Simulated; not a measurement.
# Rb2SbAgCl6, revPBE: a self-consistent calculation at fixed positions

Program: an electronic-structure code (development build), plane waves with its own PAW datasets. The cell is a known structure type with other elements put in, at an estimated volume. It was generated, and needn't be a real material.

## Input

Lengths are in Å, energies in eV and positions fractional. Keys for the starting density, mixing and convergence are left out.

```yaml
crystal:
  lattice:
    - [0.0, 5.224091, 5.224091]
    - [5.224091, 0.0, 5.224091]
    - [5.224091, 5.224091, 0.0]
  atoms:
    - { symbol: Rb, position: [0.25, 0.25, 0.25] }
    - { symbol: Rb, position: [0.75, 0.75, 0.75] }
    - { symbol: Sb, position: [0.0, 0.0, 0.0] }
    - { symbol: Ag, position: [0.5, 0.5, 0.5] }
    - { symbol: Cl, position: [0.75373, 0.24627, 0.24627] }
    - { symbol: Cl, position: [0.24627, 0.75373, 0.24627] }
    - { symbol: Cl, position: [0.24627, 0.75373, 0.75373] }
    - { symbol: Cl, position: [0.75373, 0.24627, 0.75373] }
    - { symbol: Cl, position: [0.24627, 0.24627, 0.75373] }
    - { symbol: Cl, position: [0.75373, 0.75373, 0.24627] }
kpoints:
  mp_grid: { grid: [3, 3, 3], shift: [0.0, 0.0, 0.0] }
magnetization:
  spin_polarized: false
scf:
  occupations: { method: fermi_dirac, width: 0.0104 }
  lower_state_search: "off"
hamiltonian:
  pseudopotentials: { kind: paw }
  xc: revpbe
basis:
  ecutwfc: 420
```

## Result

- Free energy: -27136.6485 eV per cell, -2713.6649 eV per atom (its zero depends on the PAW datasets)
- Energy extrapolated to zero smearing: -27136.6485 eV per cell
- Valence electrons: 94
- k-points at the start of the run: 4
- Spin: not polarised

Electrons near each atom are the smooth valence density's integral over a sphere (radii in Å: Rb 1.40, Sb 1.40, Ag 1.40, Cl 1.28). The spheres may overlap, only waves up to 11 Å⁻¹ are summed, and the values aren't ionic charges.

| Atom | Electrons |
|---|---|
| Rb 1 | 7.43 |
| Rb 2 | 7.43 |
| Sb 3 | 12.94 |
| Ag 4 | 17.95 |
| Cl 5 | 6.26 |
| Cl 6 | 6.26 |
| Cl 7 | 6.26 |
| Cl 8 | 6.26 |
| Cl 9 | 6.26 |
| Cl 10 | 6.26 |

Long-wave Fourier components of the smooth valence density, as its integral over the cell times exp(-iG·r), in electrons:

| h k l | d, Å | Re | Im |
|---|---|---|---|
| 0 0 1 | 6.032 | -3.46 | 0.00 |
| 0 1 0 | 6.032 | -3.46 | 0.00 |
| 1 0 0 | 6.032 | -3.46 | 0.00 |
| 1 1 1 | 6.032 | -3.46 | 0.00 |
| 0 1 1 | 5.224 | 26.5 | 0.00 |
| 1 0 1 | 5.224 | 26.5 | 0.00 |
| 1 1 0 | 5.224 | 26.5 | 0.00 |
| 1 2 1 | 3.694 | 25.8 | 0.00 |
| 2 1 1 | 3.694 | 25.8 | 0.00 |
| 0 1 -1 | 3.694 | 25.8 | 0.00 |
| 1 0 -1 | 3.694 | 25.8 | 0.00 |
| 1 1 2 | 3.694 | 25.8 | 0.00 |
| 1 -1 0 | 3.694 | 25.8 | 0.00 |
| 0 2 1 | 3.150 | -4.17 | 0.00 |

This state isn't known to be the ground state.
